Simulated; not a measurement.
# W4In4Br4, LDA: a self-consistent calculation at fixed positions

Program: an electronic-structure code (development build), plane waves with its own PAW datasets. The cell is a known structure type with other elements put in, at an estimated volume. It was generated, and needn't be a real material.

## Input

Lengths are in Å, energies in eV and positions fractional. Keys for the starting density, mixing and convergence are left out.

```yaml
crystal:
  lattice:
    - [6.82615691, 0.0, 0.0]
    - [0.0, 7.03697852, 0.0]
    - [3.23516209, 0.0, 6.8660174]
  atoms:
    - { symbol: W, position: [0.7758, 0.1308, 0.4414] }
    - { symbol: W, position: [0.7242, 0.6308, 0.0586] }
    - { symbol: W, position: [0.2242, 0.8692, 0.5586] }
    - { symbol: W, position: [0.2758, 0.3692, 0.9414] }
    - { symbol: In, position: [0.8575, 0.3006, 0.1181] }
    - { symbol: In, position: [0.6425, 0.8006, 0.3819] }
    - { symbol: In, position: [0.1425, 0.6994, 0.8819] }
    - { symbol: In, position: [0.3575, 0.1994, 0.6181] }
    - { symbol: Br, position: [0.767, 0.1026, 0.9163] }
    - { symbol: Br, position: [0.733, 0.6026, 0.5837] }
    - { symbol: Br, position: [0.233, 0.8974, 0.0837] }
    - { symbol: Br, position: [0.267, 0.3974, 0.4163] }
kpoints:
  mp_grid: { grid: [3, 3, 3], shift: [0.0, 0.5, 0.5] }
magnetization:
  spin_polarized: false
scf:
  occupations: { method: fermi_dirac }
  lower_state_search: "off"
hamiltonian:
  pseudopotentials: { kind: paw }
  xc: lda
total_charge: 2
basis:
  ecutwfc: 420
```

## Result

- Free energy: -73115.6167 eV per cell, -6092.9681 eV per atom (its zero depends on the PAW datasets)
- Energy extrapolated to zero smearing: -73115.2763 eV per cell
- Valence electrons: 134
- k-points at the start of the run: 10
- Spin: not polarised

Electrons near each atom are the smooth valence density's integral over a sphere (radii in Å: W 1.40, In 1.40, Br 1.40). The spheres may overlap, only waves up to 11 Å⁻¹ are summed, and the values aren't ionic charges.

| Atom | Electrons |
|---|---|
| W 1 | 12.05 |
| W 2 | 12.05 |
| W 3 | 12.05 |
| W 4 | 12.05 |
| In 5 | 11.93 |
| In 6 | 11.93 |
| In 7 | 11.93 |
| In 8 | 11.93 |
| Br 9 | 6.02 |
| Br 10 | 6.02 |
| Br 11 | 6.02 |
| Br 12 | 6.02 |

Long-wave Fourier components of the smooth valence density, as its integral over the cell times exp(-iG·r), in electrons:

| h k l | d, Å | Re | Im |
|---|---|---|---|
| 1 0 1 | 6.049 | 44.6 | 0.00 |
| 0 1 1 | 4.914 | -22.7 | 0.00 |
| 0 1 -1 | 4.914 | -22.7 | 0.00 |
| 1 1 0 | 4.641 | -1.90 | 0.00 |
| 1 -1 0 | 4.641 | -1.90 | 0.00 |
| 1 1 1 | 4.587 | -13.0 | 0.00 |
| 1 -1 1 | 4.587 | 13.0 | 0.00 |
| 1 0 -1 | 3.848 | -11.3 | 0.00 |
| 0 2 0 | 3.518 | -25.8 | 0.00 |
| 0 0 2 | 3.433 | 34.1 | 0.00 |
| 1 1 -1 | 3.376 | 17.4 | 0.00 |
| 1 -1 -1 | 3.376 | -17.4 | 0.00 |
| 1 1 2 | 3.314 | -29.4 | 0.00 |
| 1 -1 2 | 3.314 | -29.4 | 0.00 |

This state isn't known to be the ground state.
